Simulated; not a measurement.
# CH4, a composed functional: a self-consistent calculation at fixed positions

Program: an electronic-structure code (development build), plane waves with its own PAW datasets. The system is an isolated atom, molecule or cluster in a periodic box.

## Input

Lengths are in Å, energies in eV and positions fractional. Keys for the starting density, mixing and convergence are left out.

```yaml
crystal:
  lattice:
    - [11.759644, 0.0, 0.0]
    - [0.0, 11.762051, 0.0]
    - [0.0, 0.0, 11.683475]
  atoms:
    - { symbol: C, position: [0.481214016, 0.490472179, 0.502517474] }
    - { symbol: H, position: [0.448105814, 0.430321533, 0.566784376] }
    - { symbol: H, position: [0.56959038, 0.462044693, 0.485391348] }
    - { symbol: H, position: [0.43040962, 0.49178096, 0.433215624] }
    - { symbol: H, position: [0.495213235, 0.569678467, 0.536605279] }
kpoints:
  mp_grid: { grid: [1, 1, 1], shift: [0.0, 0.0, 0.0] }
magnetization:
  spin_polarized: false
scf:
  occupations: { method: fermi_dirac }
  lower_state_search: "off"
hamiltonian:
  pseudopotentials: { kind: paw }
  xc: { exchange: r2scan, correlation: pbe }
basis:
  ecutwfc: 500
```

## Result

- Free energy: -316.9811 eV per cell, -63.3962 eV per atom (its zero depends on the PAW datasets)
- Energy extrapolated to zero smearing: -316.9811 eV per cell
- Valence electrons: 8
- k-points at the start of the run: 1
- Spin: not polarised

Electrons near each atom are the smooth valence density's integral over a sphere (radii in Å: C 1.06, H 0.66). The spheres may overlap, only waves up to 11 Å⁻¹ are summed, and the values aren't ionic charges.

| Atom | Electrons |
|---|---|
| C 1 | 4.75 |
| H 2 | 0.86 |
| H 3 | 0.86 |
| H 4 | 0.99 |
| H 5 | 0.97 |

Long-wave Fourier components of the smooth valence density, as its integral over the cell times exp(-iG·r), in electrons:

| h k l | d, Å | Re | Im |
|---|---|---|---|
| 0 1 0 | 11.762 | -7.54 | -0.51 |
| 1 0 0 | 11.760 | -7.50 | -0.80 |
| 0 0 1 | 11.684 | -7.56 | 0.19 |
| 1 1 0 | 8.316 | 7.02 | 1.21 |
| 1 -1 0 | 8.316 | 7.14 | 0.30 |
| 0 1 1 | 8.289 | 7.16 | 0.33 |
| 0 1 -1 | 8.289 | 7.11 | 0.61 |
| 1 0 1 | 8.288 | 7.12 | 0.52 |
| 1 0 -1 | 8.288 | 7.08 | 0.93 |
| 1 1 1 | 6.775 | -6.68 | -0.98 |
| 1 1 -1 | 6.775 | -6.62 | -1.21 |
| 1 -1 1 | 6.775 | -6.73 | -0.07 |
| 1 -1 -1 | 6.775 | -6.77 | -0.46 |
| 0 2 0 | 5.881 | 6.33 | 0.92 |

This state isn't known to be the ground state.
